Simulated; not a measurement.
# Ce4Se3O4, r2SCAN: a self-consistent calculation at fixed positions

Program: an electronic-structure code (development build), plane waves with its own PAW datasets. The cell is strained, with displaced atoms. It was generated, and needn't be a real material.

## Input

Lengths are in Å, energies in eV and positions fractional. Keys for the starting density, mixing and convergence are left out.

```yaml
crystal:
  lattice:
    - [-8.524582, -0.007431, 0.035918]
    - [-0.003533, -4.038974, -0.079038]
    - [-0.025589, 2.146086, 6.501822]
  atoms:
    - { symbol: Ce, position: [0.996716, 0.994867, 0.991746] }
    - { symbol: Ce, position: [0.495691, 0.022496, 0.040701] }
    - { symbol: Ce, position: [0.763742, 0.69316, 0.370361] }
    - { symbol: Ce, position: [0.229976, 0.690259, 0.371624] }
    - { symbol: Se, position: [0.654384, 0.356207, 0.714681] }
    - { symbol: Se, position: [0.348701, 0.347173, 0.702591] }
    - { symbol: Se, position: [0.997747, 0.305532, 0.611606] }
    - { symbol: O, position: [0.752117, 0.108406, 0.16658] }
    - { symbol: O, position: [0.239868, 0.074934, 0.170993] }
    - { symbol: O, position: [0.000136, 0.594627, 0.176154] }
    - { symbol: O, position: [0.495435, 0.617933, 0.242964] }
kpoints:
  mp_grid: { grid: [2, 5, 3], shift: [0.0, 0.0, 0.0] }
magnetization:
  spin_polarized: false
scf:
  occupations: { method: gaussian, width: 0.1089 }
  lower_state_search: standard
hamiltonian:
  pseudopotentials: { kind: paw }
  xc: r2scan
basis:
  ecutwfc: 500
```

## Result

- Free energy: -45088.8321 eV per cell, -4098.9847 eV per atom (its zero depends on the PAW datasets)
- Energy extrapolated to zero smearing: -45088.7166 eV per cell
- Valence electrons: 120
- k-points at the start of the run: 16
- Spin: not polarised

Electrons near each atom are the smooth valence density's integral over a sphere (radii in Å: Ce 1.40, Se 1.40, O 0.95). The spheres may overlap, only waves up to 11 Å⁻¹ are summed, and the values aren't ionic charges.

| Atom | Electrons |
|---|---|
| Ce 1 | 9.30 |
| Ce 2 | 9.32 |
| Ce 3 | 9.30 |
| Ce 4 | 9.31 |
| Se 5 | 15.06 |
| Se 6 | 15.06 |
| Se 7 | 15.09 |
| O 8 | 5.72 |
| O 9 | 5.72 |
| O 10 | 5.75 |
| O 11 | 5.70 |

Long-wave Fourier components of the smooth valence density, as its integral over the cell times exp(-iG·r), in electrons:

| h k l | d, Å | Re | Im |
|---|---|---|---|
| 1 0 0 | 8.524 | 0.42 | 0.19 |
| 0 0 1 | 6.458 | -4.83 | 1.38 |
| 1 0 1 | 5.169 | -5.80 | -4.20 |
| 1 0 -1 | 5.127 | -4.34 | 5.73 |
| 2 0 0 | 4.262 | 4.44 | 0.44 |
| 0 1 -1 | 3.897 | -11.8 | 19.1 |
| 0 1 0 | 3.811 | -10.5 | -19.8 |
| 2 0 1 | 3.571 | 9.33 | 5.63 |
| 1 -1 1 | 3.545 | 2.63 | 0.23 |
| 2 0 -1 | 3.543 | 10.3 | -6.56 |
| 1 1 -1 | 3.543 | 4.20 | 0.16 |
| 1 1 0 | 3.485 | 4.38 | 0.08 |
| 1 -1 0 | 3.473 | 2.71 | -2.02 |
| 0 0 2 | 3.229 | -21.3 | -26.7 |

This state isn't known to be the ground state.
